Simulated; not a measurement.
# S8Au2Lu4, r2SCAN: a self-consistent calculation at fixed positions

Program: an electronic-structure code (development build), plane waves with its own PAW datasets. The cell is a known structure type with other elements put in, at an estimated volume, with no exact symmetry. It was generated, and needn't be a real material.

## Input

Lengths are in Å, energies in eV and positions fractional. Keys for the starting density, mixing and convergence are left out.

```yaml
crystal:
  lattice:
    - [-5.63342405, -0.07117933, 4.41532219]
    - [5.53053862, 0.01603929, 4.28366141]
    - [0.00201809, 6.84678993, 4.30623992]
  atoms:
    - { symbol: S, position: [0.958912, 0.528028, 0.76825] }
    - { symbol: S, position: [0.288753, 0.742238, 0.220901] }
    - { symbol: S, position: [0.251916, 0.207781, 0.257491] }
    - { symbol: S, position: [0.480354, 0.525979, 0.753289] }
    - { symbol: Au, position: [0.014236, 0.029636, 0.985769] }
    - { symbol: Au, position: [0.721642, 0.236934, 0.479026] }
    - { symbol: Lu, position: [0.948721, 0.852387, 0.482684] }
    - { symbol: Lu, position: [0.272026, 0.381383, 0.55709] }
    - { symbol: Lu, position: [0.579337, 0.164768, 0.94353] }
    - { symbol: Lu, position: [0.160017, 0.563907, 0.027842] }
    - { symbol: S, position: [0.76346, 0.067132, 0.234899] }
    - { symbol: S, position: [0.351642, 0.031479, 0.813189] }
    - { symbol: S, position: [0.872458, 0.016774, 0.691392] }
    - { symbol: S, position: [0.737712, 0.570646, 0.301245] }
kpoints:
  mp_grid: { grid: [3, 3, 3], shift: [0.5, 0.5, 0.5] }
magnetization:
  spin_polarized: false
scf:
  occupations: { method: fermi_dirac, width: 0.0382 }
  lower_state_search: "off"
hamiltonian:
  pseudopotentials: { kind: paw }
  xc: r2scan
basis:
  ecutwfc: 500
```

## Result

- Free energy: -92566.0577 eV per cell, -6611.8613 eV per atom (its zero depends on the PAW datasets)
- Energy extrapolated to zero smearing: -92566.0382 eV per cell
- Valence electrons: 186
- k-points at the start of the run: 14
- Spin: not polarised

Electrons near each atom are the smooth valence density's integral over a sphere (radii in Å: S 1.32, Au 1.40, Lu 1.40). The spheres may overlap, only waves up to 11 Å⁻¹ are summed, and the values aren't ionic charges.

| Atom | Electrons |
|---|---|
| S 1 | 5.36 |
| S 2 | 5.37 |
| S 3 | 5.38 |
| S 4 | 5.33 |
| Au 5 | 17.89 |
| Au 6 | 17.88 |
| Lu 7 | 22.96 |
| Lu 8 | 22.61 |
| Lu 9 | 22.81 |
| Lu 10 | 22.68 |
| S 11 | 5.29 |
| S 12 | 5.55 |
| S 13 | 5.44 |
| S 14 | 5.33 |

Long-wave Fourier components of the smooth valence density, as its integral over the cell times exp(-iG·r), in electrons:

| h k l | d, Å | Re | Im |
|---|---|---|---|
| 0 0 1 | 6.873 | 0.32 | 8.34 |
| 1 0 0 | 6.244 | 23.3 | -7.95 |
| 1 0 1 | 6.147 | -3.99 | -25.9 |
| 0 1 0 | 6.084 | 6.64 | -26.8 |
| 0 1 1 | 6.082 | 21.8 | 0.09 |
| 1 -1 0 | 5.580 | 0.21 | 1.83 |
| 1 -1 -1 | 4.365 | -39.1 | -1.26 |
| 1 1 1 | 4.348 | -8.44 | -9.95 |
| 1 -1 1 | 4.300 | -37.0 | 6.95 |
| 1 0 -1 | 3.858 | -9.50 | -5.90 |
| 0 1 -1 | 3.798 | -4.83 | 0.33 |
| 0 1 2 | 3.796 | 12.8 | 7.48 |
| 1 0 2 | 3.790 | -2.96 | -13.9 |
| 1 1 0 | 3.695 | 18.2 | 68.6 |

This state isn't known to be the ground state.
